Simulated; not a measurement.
# O3Sn2Rb2Ge, r2SCAN: a self-consistent calculation at fixed positions

Program: an electronic-structure code (development build), plane waves with its own PAW datasets. The cell is a crystal's, with a point defect. It was generated, and needn't be a real material.

## Input

Lengths are in Å, energies in eV and positions fractional. Keys for the starting density, mixing and convergence are left out.

```yaml
crystal:
  lattice:
    - [3.222887, 5.635821, 0.031987]
    - [-3.18635, 5.614726, -0.05059]
    - [0.05612, -3.759062, 5.483861]
  atoms:
    - { symbol: O, position: [0.03668, 0.028526, 0.526563] }
    - { symbol: O, position: [0.528359, 0.982658, 0.45514] }
    - { symbol: O, position: [0.99687, 0.531693, 0.54302] }
    - { symbol: Sn, position: [0.223206, 0.234181, 0.738682] }
    - { symbol: Sn, position: [0.738639, 0.794276, 0.303586] }
    - { symbol: Rb, position: [0.020259, 0.017203, 0.995596] }
    - { symbol: Rb, position: [0.515151, 0.451024, 0.48933] }
    - { symbol: Ge, position: [0.142417, 0.502135, 0.080698] }
kpoints:
  mp_grid: { grid: [4, 4, 4], shift: [0.0, 0.0, 0.5] }
magnetization:
  spin_polarized: false
scf:
  occupations: { method: fermi_dirac }
  lower_state_search: "off"
hamiltonian:
  pseudopotentials: { kind: paw }
  xc: r2scan
basis:
  ecutwfc: 500
```

## Result

- Free energy: -24636.0827 eV per cell, -3079.5103 eV per atom (its zero depends on the PAW datasets)
- Energy extrapolated to zero smearing: -24636.0131 eV per cell
- Valence electrons: 78
- k-points at the start of the run: 32
- Spin: not polarised

Electrons near each atom are the smooth valence density's integral over a sphere (radii in Å: O 0.95, Sn 1.40, Rb 1.40, Ge 1.40). The spheres may overlap, only waves up to 11 Å⁻¹ are summed, and the values aren't ionic charges.

| Atom | Electrons |
|---|---|
| O 1 | 5.71 |
| O 2 | 5.86 |
| O 3 | 5.51 |
| Sn 4 | 12.78 |
| Sn 5 | 12.97 |
| Rb 6 | 7.47 |
| Rb 7 | 7.53 |
| Ge 8 | 13.16 |

Long-wave Fourier components of the smooth valence density, as its integral over the cell times exp(-iG·r), in electrons:

| h k l | d, Å | Re | Im |
|---|---|---|---|
| 0 0 1 | 5.476 | -10.3 | -4.77 |
| 1 1 -1 | 5.327 | -6.69 | 1.89 |
| 1 0 0 | 5.320 | 14.4 | -9.90 |
| 0 1 0 | 5.223 | -2.19 | -2.21 |
| 0 1 -1 | 4.651 | -24.9 | -4.46 |
| 1 1 0 | 4.634 | -21.8 | 7.71 |
| 1 0 -1 | 4.575 | -3.02 | -15.2 |
| 1 0 1 | 3.341 | 23.8 | -7.47 |
| 1 1 -2 | 3.322 | 11.9 | 3.72 |
| 0 1 1 | 3.265 | 11.0 | 0.46 |
| 2 1 -1 | 3.246 | 18.9 | 18.0 |
| 1 2 -1 | 3.227 | 29.8 | -1.16 |
| 1 -1 0 | 3.204 | 14.4 | 9.45 |
| 0 1 -2 | 2.857 | 1.97 | -11.5 |

This state isn't known to be the ground state.
